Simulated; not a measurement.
# Ir4Eu2Ga6, PBE: a self-consistent calculation at fixed positions

Program: an electronic-structure code (development build), plane waves with its own PAW datasets. The cell is disordered. It was generated, and needn't be a real material.

## Input

Lengths are in Å, energies in eV and positions fractional. Keys for the starting density, mixing and convergence are left out.

```yaml
crystal:
  lattice:
    - [5.621041, 0.318012, -0.991536]
    - [-0.830087, 7.807116, 0.208259]
    - [-1.538808, 0.207287, 5.639366]
  atoms:
    - { symbol: Ir, position: [0.695912, 0.069853, 0.028991] }
    - { symbol: Ir, position: [0.268642, 0.33258, 0.302059] }
    - { symbol: Ir, position: [0.855974, 0.828586, 0.419262] }
    - { symbol: Ir, position: [0.166589, 0.427533, 0.674843] }
    - { symbol: Eu, position: [0.335787, 0.719091, 0.019947] }
    - { symbol: Eu, position: [0.388505, 0.963199, 0.491058] }
    - { symbol: Ga, position: [0.945621, 0.570136, 0.225785] }
    - { symbol: Ga, position: [0.860712, 0.352925, 0.883469] }
    - { symbol: Ga, position: [0.57291, 0.36925, 0.086321] }
    - { symbol: Ga, position: [0.686726, 0.517466, 0.471247] }
    - { symbol: Ga, position: [0.072515, 0.047334, 0.89996] }
    - { symbol: Ga, position: [0.770483, 0.712457, 0.802933] }
kpoints:
  mp_grid: { grid: [4, 3, 4], shift: [0.5, 0.0, 0.5] }
magnetization:
  spin_polarized: false
scf:
  occupations: { method: fermi_dirac }
  lower_state_search: "off"
hamiltonian:
  pseudopotentials: { kind: paw }
  xc: pbe
basis:
  ecutwfc: 420
```

## Result

- Free energy: -87959.1639 eV per cell, -7329.9303 eV per atom (its zero depends on the PAW datasets)
- Energy extrapolated to zero smearing: -87958.2922 eV per cell
- Valence electrons: 180
- k-points at the start of the run: 24
- Spin: not polarised

Electrons near each atom are the smooth valence density's integral over a sphere (radii in Å: Ir 1.40, Eu 1.40, Ga 1.40). The spheres may overlap, only waves up to 11 Å⁻¹ are summed, and the values aren't ionic charges.

| Atom | Electrons |
|---|---|
| Ir 1 | 15.83 |
| Ir 2 | 16.00 |
| Ir 3 | 15.94 |
| Ir 4 | 15.96 |
| Eu 5 | 14.85 |
| Eu 6 | 14.75 |
| Ga 7 | 12.53 |
| Ga 8 | 12.41 |
| Ga 9 | 12.45 |
| Ga 10 | 12.52 |
| Ga 11 | 11.89 |
| Ga 12 | 12.22 |

Long-wave Fourier components of the smooth valence density, as its integral over the cell times exp(-iG·r), in electrons:

| h k l | d, Å | Re | Im |
|---|---|---|---|
| 0 1 0 | 7.822 | -18.2 | 1.36 |
| 0 0 1 | 5.284 | 12.0 | -6.88 |
| 1 0 0 | 5.177 | 6.98 | 11.8 |
| 1 0 -1 | 4.861 | 1.59 | -2.26 |
| 0 1 1 | 4.535 | 3.57 | -7.98 |
| 1 -1 0 | 4.352 | 4.97 | -4.14 |
| 1 -1 -1 | 4.293 | -5.92 | 15.9 |
| 1 1 0 | 4.283 | -18.9 | 1.53 |
| 0 1 -1 | 4.237 | 5.48 | -17.2 |
| 1 1 -1 | 3.982 | 19.3 | -0.68 |
| 0 2 0 | 3.911 | 14.4 | 21.4 |
| 0 2 1 | 3.259 | -12.8 | -20.2 |
| 1 -2 -1 | 3.179 | -7.89 | 13.1 |
| 1 -2 0 | 3.147 | -8.73 | 4.17 |

This state isn't known to be the ground state.
